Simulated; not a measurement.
# NdClO3H3, a composed functional: a self-consistent calculation at fixed positions

Program: an electronic-structure code (development build), plane waves with its own PAW datasets. The system is an isolated atom, molecule or cluster in a periodic box.

## Input

Lengths are in Å, energies in eV and positions fractional. Keys for the starting density, mixing and convergence are left out.

```yaml
crystal:
  lattice:
    - [12.311747, 0.0, 0.0]
    - [0.0, 13.510308, 0.0]
    - [0.0, 0.0, 12.873215]
  atoms:
    - { symbol: Nd, position: [0.573188929, 0.52268991, 0.501648057], spin: 3 }
    - { symbol: Cl, position: [0.657979515, 0.634153851, 0.325361767] }
    - { symbol: O, position: [0.609513747, 0.623563139, 0.674638233] }
    - { symbol: H, position: [0.569767885, 0.689981023, 0.674620444] }
    - { symbol: O, position: [0.658318958, 0.357749253, 0.527548267] }
    - { symbol: H, position: [0.659800363, 0.310018977, 0.459941377] }
    - { symbol: O, position: [0.370170532, 0.498748519, 0.487571276] }
    - { symbol: H, position: [0.340199637, 0.528333752, 0.422895637] }
kpoints:
  mp_grid: { grid: [1, 1, 1], shift: [0.0, 0.0, 0.0] }
magnetization:
  spin_polarized: true
scf:
  occupations: { method: fermi_dirac, width: 0.096 }
hamiltonian:
  pseudopotentials: { kind: paw }
  xc: { exchange: r2scan, correlation: pbe }
basis:
  ecutwfc: 500
```

## Result

- Free energy: -10181.7436 eV per cell, -1272.7180 eV per atom (its zero depends on the PAW datasets)
- Energy extrapolated to zero smearing: -10181.6578 eV per cell
- Valence electrons: 42
- k-points at the start of the run: 1
- Spin: collinear
- Total spin moment of the cell: about 2.0 μB

Electrons near each atom are the smooth valence density's integral over a sphere (radii in Å: Nd 1.40, Cl 1.28, O 0.95, H 0.66). The spheres may overlap, only waves up to 11 Å⁻¹ are summed, and the values aren't ionic charges. The spin moments are the program's own, from other spheres that don't overlap.

| Atom | Electrons | Spin moment, μB |
|---|---|---|
| Nd 1 | 11.21 | 3.02 |
| Cl 2 | 6.16 | -0.07 |
| O 3 | 5.63 | -0.18 |
| H 4 | 0.93 | 0.00 |
| O 5 | 5.63 | -0.12 |
| H 6 | 0.80 | 0.00 |
| O 7 | 5.70 | -0.11 |
| H 8 | 0.99 | 0.00 |

Long-wave Fourier components of the smooth valence density, as its integral over the cell times exp(-iG·r), in electrons:

| h k l | d, Å | Re | Im |
|---|---|---|---|
| 0 1 0 | 13.510 | -33.2 | 6.63 |
| 0 0 1 | 12.873 | -32.8 | 0.12 |
| 1 0 0 | 12.312 | -29.0 | 16.4 |
| 0 1 1 | 9.320 | 27.8 | -0.91 |
| 0 1 -1 | 9.320 | 26.1 | -0.92 |
| 1 1 0 | 9.100 | 20.2 | -15.5 |
| 1 -1 0 | 9.100 | 26.9 | -4.98 |
| 1 0 1 | 8.898 | 22.9 | -11.9 |
| 1 0 -1 | 8.898 | 23.1 | -8.85 |
| 1 1 1 | 7.431 | -19.0 | 10.4 |
| 1 1 -1 | 7.431 | -21.1 | 5.44 |
| 1 -1 1 | 7.431 | -19.1 | 4.21 |
| 1 -1 -1 | 7.431 | -18.7 | 5.34 |
| 0 2 0 | 6.755 | 14.4 | -9.73 |

This state isn't known to be the ground state.
